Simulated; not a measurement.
# V3P6, r2SCAN: a self-consistent calculation at fixed positions

Program: an electronic-structure code (development build), plane waves with its own PAW datasets. The system is an isolated atom, molecule or cluster in a periodic box.

## Input

Lengths are in Å, energies in eV and positions fractional. Keys for the starting density, mixing and convergence are left out.

```yaml
crystal:
  lattice:
    - [12.723985, 0.0, 0.0]
    - [0.0, 12.723985, 0.0]
    - [0.0, 0.0, 12.723985]
  atoms:
    - { symbol: V, position: [0.5, 0.5, 0.5], spin: 2 }
    - { symbol: P, position: [0.499998787, 0.640113724, 0.618670434] }
    - { symbol: P, position: [0.621340259, 0.570055811, 0.381329566] }
    - { symbol: P, position: [0.499998787, 0.359886276, 0.381329566] }
    - { symbol: P, position: [0.378657314, 0.570055811, 0.381329566] }
    - { symbol: V, position: [0.378658528, 0.289830464, 0.5], spin: 2 }
    - { symbol: P, position: [0.378657314, 0.429944189, 0.618670434] }
    - { symbol: V, position: [0.378658528, 0.710169536, 0.5], spin: 2 }
    - { symbol: P, position: [0.621340259, 0.429944189, 0.618670434] }
kpoints:
  mp_grid: { grid: [1, 1, 1], shift: [0.0, 0.0, 0.0] }
magnetization:
  spin_polarized: true
scf:
  occupations: { method: fermi_dirac }
hamiltonian:
  pseudopotentials: { kind: paw }
  xc: r2scan
basis:
  ecutwfc: 500
```

## Result

- Free energy: -13294.1298 eV per cell, -1477.1255 eV per atom (its zero depends on the PAW datasets)
- Energy extrapolated to zero smearing: -13294.0223 eV per cell
- Valence electrons: 69
- k-points at the start of the run: 1
- Spin: collinear
- Total spin moment of the cell: about 5.7 μB

Electrons near each atom are the smooth valence density's integral over a sphere (radii in Å: V 1.40, P 1.39). The spheres may overlap, only waves up to 11 Å⁻¹ are summed, and the values aren't ionic charges. The spin moments are the program's own, from other spheres that don't overlap.

| Atom | Electrons | Spin moment, μB |
|---|---|---|
| V 1 | 12.72 | -0.03 |
| P 2 | 4.32 | -0.17 |
| P 3 | 3.99 | 0.31 |
| P 4 | 4.32 | -0.17 |
| P 5 | 4.33 | -0.19 |
| V 6 | 11.94 | 2.15 |
| P 7 | 4.33 | -0.19 |
| V 8 | 11.94 | 2.15 |
| P 9 | 3.99 | 0.31 |

Long-wave Fourier components of the smooth valence density, as its integral over the cell times exp(-iG·r), in electrons:

| h k l | d, Å | Re | Im |
|---|---|---|---|
| 0 0 1 | 12.724 | -58.3 | 0.00 |
| 0 1 0 | 12.724 | -42.3 | 0.00 |
| 1 0 0 | 12.724 | -54.0 | -17.1 |
| 0 1 1 | 8.997 | 35.0 | 0.00 |
| 0 1 -1 | 8.997 | 34.0 | 0.00 |
| 1 0 1 | 8.997 | 45.8 | 16.5 |
| 1 0 -1 | 8.997 | 45.8 | 16.5 |
| 1 1 0 | 8.997 | 34.2 | 4.46 |
| 1 -1 0 | 8.997 | 34.2 | 4.46 |
| 1 1 1 | 7.346 | -27.4 | -4.33 |
| 1 1 -1 | 7.346 | -29.2 | -4.22 |
| 1 -1 1 | 7.346 | -29.2 | -4.22 |
| 1 -1 -1 | 7.346 | -27.4 | -4.33 |
| 0 0 2 | 6.362 | 36.0 | 0.00 |

A later search on this cell and these settings reached a state 18 meV per atom lower, so the state above isn't the ground state.
